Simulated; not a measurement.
# TiNaS2, PBE0: a self-consistent calculation at fixed positions

Program: an electronic-structure code (development build), plane waves with its own PAW datasets. The cell is strained, with displaced atoms. It was generated, and needn't be a real material.

## Input

Lengths are in Å, energies in eV and positions fractional. Keys for the starting density, mixing and convergence are left out.

```yaml
crystal:
  lattice:
    - [1.76445, 3.027821, -0.01532]
    - [-1.731242, 3.008648, -0.017618]
    - [-1.737766, 0.958882, 6.85929]
  atoms:
    - { symbol: Ti, position: [0.029116, 0.02624, 0.000103], spin: 1.0 }
    - { symbol: Na, position: [0.459824, 0.066781, 0.503138] }
    - { symbol: S, position: [0.279623, 0.447109, 0.832289] }
    - { symbol: S, position: [0.759421, 0.495725, 0.183466] }
kpoints:
  mp_grid: { grid: [6, 6, 3], shift: [0, 0, 0] }
magnetization:
  spin_polarized: true
scf:
  occupations: { method: fermi_dirac }
hamiltonian:
  pseudopotentials: { kind: paw }
  xc: pbe0
basis:
  ecutwfc: 420
```

## Result

- Free energy: -5796.3631 eV per cell, -1449.0908 eV per atom (its zero depends on the PAW datasets)
- Energy extrapolated to zero smearing: -5796.3631 eV per cell
- Valence electrons: 33
- k-points at the start of the run: 56
- Spin: collinear
- Total spin moment of the cell: about 1.0 μB

Electrons near each atom are the smooth valence density's integral over a sphere (radii in Å: Ti 1.40, Na 1.40, S 1.32). The spheres may overlap, only waves up to 11 Å⁻¹ are summed, and the values aren't ionic charges. The spin moments are the program's own, from other spheres that don't overlap.

| Atom | Electrons | Spin moment, μB |
|---|---|---|
| Ti 1 | 11.49 | 0.67 |
| Na 2 | 8.23 | 0.01 |
| S 3 | 5.68 | 0.00 |
| S 4 | 5.63 | -0.01 |

Long-wave Fourier components of the smooth valence density, as its integral over the cell times exp(-iG·r), in electrons:

| h k l | d, Å | Re | Im |
|---|---|---|---|
| 0 0 1 | 6.866 | 7.11 | -0.09 |
| 0 0 2 | 3.433 | 10.9 | 0.11 |
| 1 0 0 | 3.005 | 0.43 | -2.97 |
| 1 1 0 | 2.991 | -0.17 | -1.43 |
| 0 1 1 | 2.976 | -0.48 | 1.39 |
| 1 0 -1 | 2.918 | 8.63 | 0.82 |
| 0 1 0 | 2.895 | 8.06 | -4.81 |
| 1 1 1 | 2.888 | 8.40 | -3.73 |
| 1 1 -1 | 2.616 | 15.8 | -2.76 |
| 1 0 1 | 2.613 | 15.9 | -0.34 |
| 0 1 2 | 2.591 | 14.7 | -3.61 |
| 1 0 -2 | 2.451 | -2.52 | -2.79 |
| 0 1 -1 | 2.438 | -1.55 | 0.89 |
| 1 1 2 | 2.422 | -2.78 | -0.76 |

This state isn't known to be the ground state. A hybrid can settle in a wrong state on a partly filled d or f shell, so these values are doubtful.
